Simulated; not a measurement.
# Ru3Ge3Gd3, PBE: a self-consistent calculation at fixed positions

Program: an electronic-structure code (development build), plane waves with its own PAW datasets. The cell is a known structure type with other elements put in, then strained and with its atoms displaced. It was generated, and needn't be a real material.

## Input

Lengths are in Å, energies in eV and positions fractional. Keys for the starting density, mixing and convergence are left out.

```yaml
crystal:
  lattice:
    - [7.348751, -0.071999, -0.000878]
    - [-3.736728, 6.461363, -0.039597]
    - [-0.000451, -0.023734, 3.681387]
  atoms:
    - { symbol: Ru, position: [0.673206, 0.316379, 0.451232] }
    - { symbol: Ru, position: [0.338052, 0.631918, 0.522713] }
    - { symbol: Ge, position: [0.262252, 0.986834, 0.455942] }
    - { symbol: Ge, position: [0.772358, 0.744885, 0.466273] }
    - { symbol: Ge, position: [0.005698, 0.265532, 0.505214] }
    - { symbol: Ru, position: [0.971108, 0.986487, 0.895523] }
    - { symbol: Gd, position: [0.582665, 0.990441, 0.072417] }
    - { symbol: Gd, position: [0.383338, 0.379633, 0.027577] }
    - { symbol: Gd, position: [0.993949, 0.583765, 0.984736] }
kpoints:
  mp_grid: { grid: [3, 3, 5], shift: [0.5, 0.0, 0.5] }
magnetization:
  spin_polarized: false
scf:
  occupations: { method: fermi_dirac }
  lower_state_search: "off"
hamiltonian:
  pseudopotentials: { kind: paw }
  xc: pbe
basis:
  ecutwfc: 420
```

## Result

- Free energy: -58500.2537 eV per cell, -6500.0282 eV per atom (its zero depends on the PAW datasets)
- Energy extrapolated to zero smearing: -58499.1334 eV per cell
- Valence electrons: 144
- k-points at the start of the run: 23
- Spin: not polarised

Electrons near each atom are the smooth valence density's integral over a sphere (radii in Å: Ru 1.40, Ge 1.40, Gd 1.40). The spheres may overlap, only waves up to 11 Å⁻¹ are summed, and the values aren't ionic charges.

| Atom | Electrons |
|---|---|
| Ru 1 | 15.21 |
| Ru 2 | 15.18 |
| Ge 3 | 12.96 |
| Ge 4 | 13.18 |
| Ge 5 | 13.12 |
| Ru 6 | 15.31 |
| Gd 7 | 16.09 |
| Gd 8 | 16.04 |
| Gd 9 | 16.03 |

Long-wave Fourier components of the smooth valence density, as its integral over the cell times exp(-iG·r), in electrons:

| h k l | d, Å | Re | Im |
|---|---|---|---|
| 1 -1 0 | 6.433 | 0.45 | 1.73 |
| 0 1 0 | 6.424 | 0.48 | -2.16 |
| 1 0 0 | 6.325 | 3.82 | 0.42 |
| 1 -2 0 | 3.732 | 4.33 | -3.66 |
| 0 0 1 | 3.681 | -9.29 | -6.06 |
| 2 -1 0 | 3.674 | 11.8 | -4.58 |
| 1 1 0 | 3.669 | 0.54 | 9.15 |
| 2 -2 0 | 3.216 | 9.36 | 4.55 |
| 0 2 0 | 3.212 | 9.60 | 4.85 |
| 0 1 -1 | 3.212 | 6.47 | 0.72 |
| 1 -1 1 | 3.203 | -1.96 | 6.66 |
| 1 0 -1 | 3.191 | -1.84 | -14.1 |
| 1 -1 -1 | 3.187 | 7.33 | -8.31 |
| 0 1 1 | 3.177 | -0.30 | -0.33 |

This state isn't known to be the ground state.
